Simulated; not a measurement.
# Br2O4U2, PBE +U: a self-consistent calculation at fixed positions

Program: an electronic-structure code (development build), plane waves with its own PAW datasets. The cell matches entry 2106379 of the Crystallography Open Database, at 1.033 times its volume per atom.

## Input

Lengths are in Å, energies in eV and positions fractional. Keys for the starting density, mixing and convergence are left out.

```yaml
crystal:
  lattice:
    - [2.07543553, 10.21037451, 0.0]
    - [2.07543553, -10.21037451, 0.0]
    - [0.0, 0.0, -4.02349412]
  atoms:
    - { symbol: Br, position: [0.18534, 0.81466, 0.75] }
    - { symbol: Br, position: [0.81466, 0.18534, 0.25] }
    - { symbol: O, position: [0.03554, 0.96446, 0.75] }
    - { symbol: O, position: [0.96446, 0.03554, 0.25] }
    - { symbol: U, position: [0.92182, 0.07818, 0.75], spin: 2.0 }
    - { symbol: U, position: [0.07818, 0.92182, 0.25], spin: -2.0 }
    - { symbol: O, position: [0.41922, 0.58078, 0.75] }
    - { symbol: O, position: [0.58078, 0.41922, 0.25] }
kpoints:
  mp_grid: { grid: [5, 5, 5], shift: [0.5, 0.5, 0.0] }
magnetization:
  spin_polarized: true
scf:
  occupations: { method: fermi_dirac }
hamiltonian:
  pseudopotentials: { kind: paw }
  xc: pbe
  hubbard:
    projectors: all-electron-ortho-atomic
    sites: [{ species: U, l: f, u_eff: 6.57 }]
basis:
  ecutwfc: 420
```

## Result

- Free energy: -36020.4615 eV per cell, -4502.5577 eV per atom (its zero depends on the PAW datasets)
- Energy extrapolated to zero smearing: -36020.4615 eV per cell
- Valence electrons: 66
- k-points at the start of the run: 27
- Spin: collinear
- Total spin moment of the cell: about 0.0 μB

Electrons near each atom are the smooth valence density's integral over a sphere (radii in Å: Br 1.40, O 0.95, U 1.40). The spheres may overlap, only waves up to 11 Å⁻¹ are summed, and the values aren't ionic charges. The spin moments are the program's own, from other spheres that don't overlap.

| Atom | Electrons | Spin moment, μB |
|---|---|---|
| Br 1 | 6.10 | 0.01 |
| Br 2 | 6.10 | -0.01 |
| O 3 | 5.79 | 0.01 |
| O 4 | 5.79 | -0.01 |
| U 5 | 10.95 | 0.86 |
| U 6 | 10.95 | -0.86 |
| O 7 | 5.78 | -0.05 |
| O 8 | 5.78 | 0.05 |

Long-wave Fourier components of the smooth valence density, as the integral over the cell of the density times exp(-iG·r), in electrons:

| h k l | d, Å | Re | Im |
|---|---|---|---|
| 1 -1 0 | 10.210 | 21.8 | 0.00 |
| 2 -2 0 | 5.105 | -5.80 | 0.00 |
| 0 1 0 | 4.068 | 18.3 | 0.00 |
| 1 0 0 | 4.068 | 18.3 | 0.00 |
| 1 -1 1 | 3.743 | -10.1 | 0.00 |
| 1 -1 -1 | 3.743 | 10.1 | 0.00 |
| 1 -2 0 | 3.544 | 1.64 | 0.00 |
| 2 -1 0 | 3.544 | 1.64 | 0.00 |
| 3 -3 0 | 3.404 | -14.4 | 0.00 |
| 2 -2 1 | 3.160 | -18.0 | 0.00 |
| 2 -2 -1 | 3.160 | 18.0 | 0.00 |
| 2 -3 0 | 2.911 | 8.13 | 0.00 |
| 3 -2 0 | 2.911 | 8.13 | 0.00 |
| 0 1 1 | 2.861 | -6.38 | 0.00 |

This state isn't known to be the ground state. An open f shell has many self-consistent states, and a run often ends in a higher one.
